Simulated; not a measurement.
# Ti3S6P, PBE +U: a self-consistent calculation at fixed positions

Program: an electronic-structure code (development build), plane waves with its own PAW datasets. The cell is a known structure type with other elements put in, at an estimated volume. It was generated, and needn't be a real material.

## Input

Lengths are in Å, energies in eV and positions fractional. Keys for the starting density, mixing and convergence are left out.

```yaml
crystal:
  lattice:
    - [5.996527, 0.0, 0.0]
    - [-2.998264, 5.193146, 0.0]
    - [-2.998264, 1.731049, 5.772168]
  atoms:
    - { symbol: Ti, position: [0.337, 0.663, 0.011], spin: 1.0 }
    - { symbol: Ti, position: [0.663, 0.337, 0.989], spin: -1.0 }
    - { symbol: S, position: [0.583, 0.76, 0.741], spin: 0.0 }
    - { symbol: S, position: [0.24, 0.082, 0.741], spin: 0.0 }
    - { symbol: S, position: [0.918, 0.417, 0.741], spin: 0.0 }
    - { symbol: S, position: [0.417, 0.24, 0.259], spin: 0.0 }
    - { symbol: S, position: [0.76, 0.918, 0.259], spin: 0.0 }
    - { symbol: S, position: [0.082, 0.583, 0.259], spin: 0.0 }
    - { symbol: Ti, position: [0.0, 0.0, 0.0], spin: 1.0 }
    - { symbol: P, position: [0.5, 0.5, 0.5], spin: 0.0 }
kpoints:
  mp_grid: { grid: [4, 4, 3], shift: [0.0, 0.0, 0.5] }
magnetization:
  spin_polarized: true
scf:
  occupations: { method: fermi_dirac }
hamiltonian:
  pseudopotentials: { kind: paw }
  xc: pbe
  hubbard:
    projectors: all-electron-ortho-atomic
    sites: [{ species: Ti, l: d, u_eff: 1.55 }]
    double_counting: amf
basis:
  ecutwfc: 420
```

## Result

- Free energy: -13676.8416 eV per cell, -1367.6842 eV per atom (its zero depends on the PAW datasets)
- Energy extrapolated to zero smearing: -13676.7445 eV per cell
- Valence electrons: 77
- k-points at the start of the run: 26
- Spin: collinear
- Total spin moment of the cell: about -0.9 μB

Electrons near each atom are the smooth valence density's integral over a sphere (radii in Å: Ti 1.40, S 1.32, P 1.39). The spheres may overlap, only waves up to 11 Å⁻¹ are summed, and the values aren't ionic charges. The spin moments are the program's own, from other spheres that don't overlap.

| Atom | Electrons | Spin moment, μB |
|---|---|---|
| Ti 1 | 10.95 | -0.27 |
| Ti 2 | 10.95 | -0.27 |
| S 3 | 5.38 | 0.00 |
| S 4 | 5.38 | 0.00 |
| S 5 | 5.38 | 0.00 |
| S 6 | 5.38 | 0.00 |
| S 7 | 5.38 | 0.00 |
| S 8 | 5.38 | 0.00 |
| Ti 9 | 10.99 | -0.06 |
| P 10 | 4.43 | -0.02 |

Long-wave Fourier components of the smooth valence density, as its integral over the cell times exp(-iG·r), in electrons:

| h k l | d, Å | Re | Im |
|---|---|---|---|
| 0 0 1 | 5.772 | 25.1 | 0.00 |
| 0 1 0 | 4.974 | -3.06 | 0.00 |
| 1 0 0 | 4.974 | -3.06 | 0.00 |
| 1 -1 -1 | 4.974 | -3.06 | 0.00 |
| 0 1 1 | 4.454 | 3.60 | 0.00 |
| 1 -1 0 | 4.454 | 3.60 | 0.00 |
| 1 0 -1 | 4.454 | 3.60 | 0.00 |
| 0 1 -1 | 3.325 | 0.74 | 0.00 |
| 1 0 1 | 3.325 | 0.75 | 0.00 |
| 1 -1 -2 | 3.325 | 0.74 | 0.00 |
| 1 -2 -1 | 2.998 | 15.6 | 0.00 |
| 1 1 0 | 2.998 | 15.6 | 0.00 |
| 2 -1 -1 | 2.998 | 15.6 | 0.00 |
| 0 0 2 | 2.886 | 7.72 | 0.00 |

This state isn't known to be the ground state.
